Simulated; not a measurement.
# Rb2NaCrF6, PBE: a self-consistent calculation at fixed positions

Program: an electronic-structure code (development build), plane waves with its own PAW datasets. The cell is strained, with displaced atoms. It was generated, and needn't be a real material.

## Input

Lengths are in Å, energies in eV and positions fractional. Keys for the starting density, mixing and convergence are left out.

```yaml
crystal:
  lattice:
    - [-0.013489, 4.273483, 4.285962]
    - [4.252005, -0.010591, 4.283064]
    - [4.274566, 4.293147, -0.033153]
  atoms:
    - { symbol: Rb, position: [0.248599, 0.230909, 0.266478] }
    - { symbol: Rb, position: [0.7499, 0.734005, 0.749142] }
    - { symbol: Na, position: [0.511155, 0.483998, 0.486169] }
    - { symbol: Cr, position: [0.97075, 0.987363, 0.04484] }
    - { symbol: F, position: [0.78063, 0.211771, 0.23225] }
    - { symbol: F, position: [0.208451, 0.750935, 0.240159] }
    - { symbol: F, position: [0.178103, 0.807708, 0.769136] }
    - { symbol: F, position: [0.793516, 0.188495, 0.730267] }
    - { symbol: F, position: [0.218932, 0.201621, 0.803066] }
    - { symbol: F, position: [0.763269, 0.789631, 0.197992] }
kpoints:
  mp_grid: { grid: [4, 4, 4], shift: [0.0, 0.5, 0.5] }
magnetization:
  spin_polarized: false
scf:
  occupations: { method: fermi_dirac }
  lower_state_search: "off"
hamiltonian:
  pseudopotentials: { kind: paw }
  xc: pbe
basis:
  ecutwfc: 420
```

## Result

- Free energy: -16257.5507 eV per cell, -1625.7551 eV per atom (its zero depends on the PAW datasets)
- Energy extrapolated to zero smearing: -16257.3472 eV per cell
- Valence electrons: 83
- k-points at the start of the run: 32
- Spin: not polarised

Electrons near each atom are the smooth valence density's integral over a sphere (radii in Å: Rb 1.40, Na 1.40, Cr 1.40, F 0.96). The spheres may overlap, only waves up to 11 Å⁻¹ are summed, and the values aren't ionic charges.

| Atom | Electrons |
|---|---|
| Rb 1 | 7.47 |
| Rb 2 | 7.46 |
| Na 3 | 8.32 |
| Cr 4 | 14.75 |
| F 5 | 6.77 |
| F 6 | 6.73 |
| F 7 | 6.71 |
| F 8 | 6.69 |
| F 9 | 6.70 |
| F 10 | 6.77 |

Long-wave Fourier components of the smooth valence density, as the integral over the cell of the density times exp(-iG·r), in electrons:

| h k l | d, Å | Re | Im |
|---|---|---|---|
| 0 0 1 | 4.979 | 8.04 | -3.70 |
| 1 0 0 | 4.948 | 13.1 | 3.19 |
| 0 1 0 | 4.944 | 13.9 | 0.43 |
| 1 1 1 | 4.928 | 7.22 | -0.70 |
| 1 1 0 | 4.301 | 19.9 | 3.95 |
| 1 0 1 | 4.288 | 19.0 | 0.67 |
| 0 1 1 | 4.270 | 19.3 | 2.99 |
| 0 1 -1 | 3.047 | 14.6 | 2.79 |
| 1 0 -1 | 3.043 | 14.1 | 0.58 |
| 1 1 2 | 3.029 | 13.4 | -5.14 |
| 2 1 1 | 3.026 | 14.0 | 0.20 |
| 1 -1 0 | 3.023 | 16.6 | -0.53 |
| 1 2 1 | 3.018 | 13.3 | 7.30 |
| 1 1 -1 | 2.603 | -5.18 | 4.21 |

This state isn't known to be the ground state. Spin polarisation was switched off, and a magnetic state may lie much lower.
